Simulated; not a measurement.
# Ru4CeZn, r2SCAN: a self-consistent calculation at fixed positions

Program: an electronic-structure code (development build), plane waves with its own PAW datasets. The cell is a known structure type with other elements put in, at an estimated volume. It was generated, and needn't be a real material.

## Input

Lengths are in Å, energies in eV and positions fractional. Keys for the starting density, mixing and convergence are left out.

```yaml
crystal:
  lattice:
    - [0.0, 3.53264092, 3.53264092]
    - [3.53264092, 0.0, 3.53264092]
    - [3.53264092, 3.53264092, 0.0]
  atoms:
    - { symbol: Ru, position: [0.62567, 0.62567, 0.62567] }
    - { symbol: Ru, position: [0.12299, 0.62567, 0.62567] }
    - { symbol: Ru, position: [0.62567, 0.62567, 0.12299] }
    - { symbol: Ru, position: [0.62567, 0.12299, 0.62567] }
    - { symbol: Ce, position: [0.25, 0.25, 0.25] }
    - { symbol: Zn, position: [0.0, 0.0, 0.0] }
kpoints:
  mp_grid: { grid: [5, 5, 5], shift: [0.0, 0.0, 0.0] }
magnetization:
  spin_polarized: false
scf:
  occupations: { method: gaussian, width: 0.0448 }
  lower_state_search: standard
hamiltonian:
  pseudopotentials: { kind: paw }
  xc: r2scan
basis:
  ecutwfc: 500
```

## Result

- Free energy: -33476.8575 eV per cell, -5579.4762 eV per atom (its zero depends on the PAW datasets)
- Energy extrapolated to zero smearing: -33476.8556 eV per cell
- Valence electrons: 88
- k-points at the start of the run: 10
- Spin: not polarised

Electrons near each atom are the smooth valence density's integral over a sphere (radii in Å: Ru 1.40, Ce 1.40, Zn 1.40). The spheres may overlap, only waves up to 11 Å⁻¹ are summed, and the values aren't ionic charges.

| Atom | Electrons |
|---|---|
| Ru 1 | 15.70 |
| Ru 2 | 15.70 |
| Ru 3 | 15.70 |
| Ru 4 | 15.70 |
| Ce 5 | 9.73 |
| Zn 6 | 11.38 |

Long-wave Fourier components of the smooth valence density, as its integral over the cell times exp(-iG·r), in electrons:

| h k l | d, Å | Re | Im |
|---|---|---|---|
| 0 0 1 | 4.079 | -7.07 | 10.2 |
| 0 1 0 | 4.079 | -7.07 | 10.2 |
| 1 0 0 | 4.079 | -7.07 | 10.2 |
| 1 1 1 | 4.079 | -7.07 | -10.2 |
| 0 1 1 | 3.533 | 2.94 | 0.00 |
| 1 0 1 | 3.533 | 2.94 | 0.00 |
| 1 1 0 | 3.533 | 2.94 | 0.00 |
| 0 1 -1 | 2.498 | 10.5 | 0.00 |
| 1 0 -1 | 2.498 | 10.5 | 0.00 |
| 1 1 2 | 2.498 | 10.5 | 0.00 |
| 1 2 1 | 2.498 | 10.5 | 0.00 |
| 1 -1 0 | 2.498 | 10.5 | 0.00 |
| 2 1 1 | 2.498 | 10.5 | 0.00 |
| 0 1 2 | 2.130 | 15.8 | 10.8 |

This state isn't known to be the ground state.
